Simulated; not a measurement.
# Tm2Cs2Se6Zn2, a composed functional: a self-consistent calculation at fixed positions

Program: an electronic-structure code (development build), plane waves with its own PAW datasets. The cell is strained, with displaced atoms. It was generated, and needn't be a real material.

## Input

Lengths are in Å, energies in eV and positions fractional. Keys for the starting density, mixing and convergence are left out.

```yaml
crystal:
  lattice:
    - [4.188896, -0.004058, -0.005651]
    - [2.102272, -8.092166, -0.016017]
    - [0.014895, -0.018035, -11.03284]
  atoms:
    - { symbol: Tm, position: [0.990207, 0.980955, 0.008287] }
    - { symbol: Tm, position: [0.005918, 0.998136, 0.504534] }
    - { symbol: Cs, position: [0.758196, 0.514909, 0.757057] }
    - { symbol: Cs, position: [0.257068, 0.489115, 0.241063] }
    - { symbol: Se, position: [0.394748, 0.228247, 0.947544] }
    - { symbol: Se, position: [0.602534, 0.766219, 0.436243] }
    - { symbol: Se, position: [0.61188, 0.770182, 0.036601] }
    - { symbol: Se, position: [0.362749, 0.227493, 0.548773] }
    - { symbol: Se, position: [0.029435, 0.885696, 0.758367] }
    - { symbol: Se, position: [0.891112, 0.097066, 0.248156] }
    - { symbol: Zn, position: [0.451748, 0.080411, 0.740467] }
    - { symbol: Zn, position: [0.566114, 0.910654, 0.251315] }
kpoints:
  mp_grid: { grid: [5, 3, 2], shift: [0.5, 0.0, 0.5] }
magnetization:
  spin_polarized: false
scf:
  occupations: { method: fermi_dirac, width: 0.0622 }
  lower_state_search: "off"
hamiltonian:
  pseudopotentials: { kind: paw }
  xc: { exchange: { pbe: 0.53, rpw86: 0.47 }, correlation: pbe }
basis:
  ecutwfc: 420
```

## Result

- Free energy: -76869.3996 eV per cell, -6405.7833 eV per atom (its zero depends on the PAW datasets)
- Energy extrapolated to zero smearing: -76869.1678 eV per cell
- Valence electrons: 184
- k-points at the start of the run: 15
- Spin: not polarised

Electrons near each atom are the smooth valence density's integral over a sphere (radii in Å: Tm 1.40, Cs 1.40, Se 1.40, Zn 1.40). The spheres may overlap, only waves up to 11 Å⁻¹ are summed, and the values aren't ionic charges.

| Atom | Electrons |
|---|---|
| Tm 1 | 20.87 |
| Tm 2 | 20.79 |
| Cs 3 | 6.68 |
| Cs 4 | 6.67 |
| Se 5 | 14.99 |
| Se 6 | 15.08 |
| Se 7 | 15.11 |
| Se 8 | 15.07 |
| Se 9 | 15.06 |
| Se 10 | 15.10 |
| Zn 11 | 11.23 |
| Zn 12 | 11.36 |

Long-wave Fourier components of the smooth valence density, as its integral over the cell times exp(-iG·r), in electrons:

| h k l | d, Å | Re | Im |
|---|---|---|---|
| 0 0 1 | 11.033 | 1.72 | -0.43 |
| 0 1 0 | 8.090 | 78.6 | 4.91 |
| 0 1 1 | 6.534 | 9.78 | 2.79 |
| 0 1 -1 | 6.514 | -10.6 | 4.61 |
| 0 0 2 | 5.516 | 23.7 | 1.15 |
| 0 1 2 | 4.565 | 10.5 | -2.19 |
| 0 1 -2 | 4.551 | 20.1 | 3.30 |
| 1 1 0 | 4.057 | 1.83 | 8.64 |
| 1 0 0 | 4.053 | 2.24 | 5.60 |
| 0 2 0 | 4.045 | 10.7 | 4.43 |
| 1 1 1 | 3.812 | -8.66 | 2.81 |
| 1 0 1 | 3.807 | 17.9 | 7.24 |
| 1 1 -1 | 3.804 | 11.5 | 9.24 |
| 1 0 -1 | 3.802 | -18.5 | 1.88 |

This state isn't known to be the ground state.
